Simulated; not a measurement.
# La8, LDA: a self-consistent calculation at fixed positions

Program: an electronic-structure code (development build), plane waves with its own PAW datasets. The cell is strained, with displaced atoms. It was generated, and needn't be a real material.

## Input

Lengths are in Å, energies in eV and positions fractional. Keys for the starting density, mixing and convergence are left out.

```yaml
crystal:
  lattice:
    - [-2.62878, 5.210491, 2.679393]
    - [5.419513, 0.01659, 5.48756]
    - [2.735288, 5.300409, -2.752721]
  atoms:
    - { symbol: La, position: [0.003976, 0.977216, 0.001763] }
    - { symbol: La, position: [0.003519, 0.488501, 0.001325] }
    - { symbol: La, position: [0.469483, 0.485576, 0.550431] }
    - { symbol: La, position: [0.522833, 0.773779, 0.996766] }
    - { symbol: La, position: [0.503938, 0.03572, 0.544391] }
    - { symbol: La, position: [0.471519, 0.259531, 0.021637] }
    - { symbol: La, position: [0.010509, 0.248442, 0.50036] }
    - { symbol: La, position: [0.96946, 0.760752, 0.50302] }
kpoints:
  mp_grid: { grid: [3, 3, 3], shift: [0.0, 0.0, 0.5] }
magnetization:
  spin_polarized: false
scf:
  occupations: { method: fermi_dirac }
  lower_state_search: "off"
hamiltonian:
  pseudopotentials: { kind: paw }
  xc: lda
basis:
  ecutwfc: 420
```

## Result

- Free energy: -48608.3697 eV per cell, -6076.0462 eV per atom (its zero depends on the PAW datasets)
- Energy extrapolated to zero smearing: -48608.1402 eV per cell
- Valence electrons: 88
- k-points at the start of the run: 14
- Spin: not polarised

Electrons near each atom are the smooth valence density's integral over a sphere (radii in Å: La 1.40). The spheres may overlap, only waves up to 11 Å⁻¹ are summed, and the values aren't ionic charges.

| Atom | Electrons |
|---|---|
| La 1 | 8.25 |
| La 2 | 8.24 |
| La 3 | 8.26 |
| La 4 | 8.24 |
| La 5 | 8.28 |
| La 6 | 8.27 |
| La 7 | 8.26 |
| La 8 | 8.23 |

Long-wave Fourier components of the smooth valence density, as its integral over the cell times exp(-iG·r), in electrons:

| h k l | d, Å | Re | Im |
|---|---|---|---|
| 0 1 0 | 7.712 | 1.29 | -2.38 |
| 0 0 1 | 6.247 | 0.68 | 4.07 |
| 1 0 0 | 6.106 | 0.17 | -1.05 |
| 1 0 1 | 5.254 | -0.21 | -3.98 |
| 0 1 -1 | 4.872 | 0.70 | 2.96 |
| 0 1 1 | 4.836 | -0.50 | 2.46 |
| 1 1 0 | 4.817 | -4.34 | 4.49 |
| 1 -1 0 | 4.758 | 4.05 | -0.79 |
| 1 1 1 | 4.352 | -1.50 | -2.36 |
| 1 -1 1 | 4.333 | -1.48 | 0.23 |
| 0 2 0 | 3.856 | -0.60 | 3.98 |
| 1 0 -1 | 3.816 | -0.40 | 2.34 |
| 1 1 -1 | 3.438 | -0.94 | -2.13 |
| 1 -1 -1 | 3.403 | -0.02 | 0.08 |

This state isn't known to be the ground state.
